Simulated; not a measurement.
# Au2SmSi2, r2SCAN: a self-consistent calculation at fixed positions

Program: an electronic-structure code (development build), plane waves with its own PAW datasets. The cell is disordered. It was generated, and needn't be a real material.

## Input

Lengths are in Å, energies in eV and positions fractional. Keys for the starting density, mixing and convergence are left out.

```yaml
crystal:
  lattice:
    - [5.433937, -0.239534, 0.761372]
    - [0.109081, 3.893487, -0.37901]
    - [0.25864, 0.909959, 4.508426]
  atoms:
    - { symbol: Au, position: [0.233017, 0.364419, 0.007066] }
    - { symbol: Au, position: [0.049252, 0.897997, 0.747513] }
    - { symbol: Sm, position: [0.630849, 0.985331, 0.237779] }
    - { symbol: Si, position: [0.852988, 0.443527, 0.544614] }
    - { symbol: Si, position: [0.281278, 0.453805, 0.487248] }
kpoints:
  mp_grid: { grid: [4, 5, 4], shift: [0.5, 0.5, 0.5] }
magnetization:
  spin_polarized: false
scf:
  occupations: { method: fermi_dirac }
  lower_state_search: standard
hamiltonian:
  pseudopotentials: { kind: paw }
  xc: r2scan
basis:
  ecutwfc: 500
```

## Result

- Free energy: -35858.3493 eV per cell, -7171.6699 eV per atom (its zero depends on the PAW datasets)
- Energy extrapolated to zero smearing: -35858.2685 eV per cell
- Valence electrons: 62
- k-points at the start of the run: 40
- Spin: not polarised

Electrons near each atom are the smooth valence density's integral over a sphere (radii in Å: Au 1.40, Sm 1.40, Si 1.40). The spheres may overlap, only waves up to 11 Å⁻¹ are summed, and the values aren't ionic charges.

| Atom | Electrons |
|---|---|
| Au 1 | 18.23 |
| Au 2 | 18.27 |
| Sm 3 | 13.83 |
| Si 4 | 3.58 |
| Si 5 | 4.03 |

Long-wave Fourier components of the smooth valence density, as its integral over the cell times exp(-iG·r), in electrons:

| h k l | d, Å | Re | Im |
|---|---|---|---|
| 1 0 0 | 5.393 | 9.50 | -12.1 |
| 0 0 1 | 4.501 | 11.3 | 3.14 |
| 0 1 0 | 3.888 | 9.08 | -2.38 |
| 1 0 1 | 3.825 | 10.8 | 7.85 |
| 1 -1 0 | 3.230 | 9.60 | 6.76 |
| 1 0 -1 | 3.176 | -9.28 | -29.5 |
| 0 1 1 | 3.118 | -11.9 | -7.42 |
| 1 1 0 | 3.083 | -5.48 | 16.8 |
| 1 1 1 | 2.811 | -7.02 | 23.4 |
| 0 1 -1 | 2.793 | 1.07 | -8.79 |
| 2 0 0 | 2.697 | -3.18 | -15.0 |
| 1 -1 1 | 2.650 | 21.7 | 18.1 |
| 1 -1 -1 | 2.600 | -7.83 | -2.16 |
| 2 0 1 | 2.531 | -10.8 | 5.78 |

This state isn't known to be the ground state.
